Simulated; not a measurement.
# Ir2SeO2, r2SCAN: a self-consistent calculation at fixed positions

Program: an electronic-structure code (development build), plane waves with its own PAW datasets. The cell is a known structure type with other elements put in, then strained and with its atoms displaced. It was generated, and needn't be a real material.

## Input

Lengths are in Å, energies in eV and positions fractional. Keys for the starting density, mixing and convergence are left out.

```yaml
crystal:
  lattice:
    - [1.716082, 3.003262, -0.001621]
    - [-1.753706, 3.024984, 0.000909]
    - [-0.004446, -0.000722, 6.145292]
  atoms:
    - { symbol: Ir, position: [0.328021, 0.326043, 0.627496] }
    - { symbol: Ir, position: [0.660245, 0.678205, 0.376024] }
    - { symbol: Se, position: [0.988718, 0.015359, 0.998233] }
    - { symbol: O, position: [0.308606, 0.342736, 0.293266] }
    - { symbol: O, position: [0.686946, 0.658561, 0.708668] }
kpoints:
  mp_grid: { grid: [6, 6, 3], shift: [0.5, 0.0, 0.0] }
magnetization:
  spin_polarized: false
scf:
  occupations: { method: fermi_dirac }
  lower_state_search: "off"
hamiltonian:
  pseudopotentials: { kind: paw }
  xc: r2scan
basis:
  ecutwfc: 500
```

## Result

- Free energy: -30501.5837 eV per cell, -6100.3167 eV per atom (its zero depends on the PAW datasets)
- Energy extrapolated to zero smearing: -30501.5114 eV per cell
- Valence electrons: 62
- k-points at the start of the run: 54
- Spin: not polarised

Electrons near each atom are the smooth valence density's integral over a sphere (radii in Å: Ir 1.40, Se 1.40, O 0.95). The spheres may overlap, only waves up to 11 Å⁻¹ are summed, and the values aren't ionic charges.

| Atom | Electrons |
|---|---|
| Ir 1 | 16.41 |
| Ir 2 | 16.41 |
| Se 3 | 14.78 |
| O 4 | 5.74 |
| O 5 | 5.75 |

Long-wave Fourier components of the smooth valence density, as its integral over the cell times exp(-iG·r), in electrons:

| h k l | d, Å | Re | Im |
|---|---|---|---|
| 0 0 1 | 6.145 | -9.23 | 0.41 |
| 0 0 2 | 3.073 | 3.38 | 0.34 |
| 0 1 0 | 3.023 | -2.83 | -0.91 |
| 1 1 0 | 3.014 | -4.96 | -0.58 |
| 1 0 0 | 2.991 | -2.36 | 0.34 |
| 0 1 1 | 2.714 | 21.6 | -1.22 |
| 0 1 -1 | 2.712 | 12.1 | -1.07 |
| 1 1 -1 | 2.706 | 22.2 | 0.15 |
| 1 1 1 | 2.706 | 14.0 | -0.16 |
| 1 0 -1 | 2.691 | 13.4 | 0.55 |
| 1 0 1 | 2.688 | 20.6 | 1.21 |
| 0 1 2 | 2.156 | 2.41 | -0.29 |
| 0 1 -2 | 2.154 | 20.4 | -0.89 |
| 1 1 -2 | 2.152 | 3.32 | -0.77 |

This state isn't known to be the ground state.
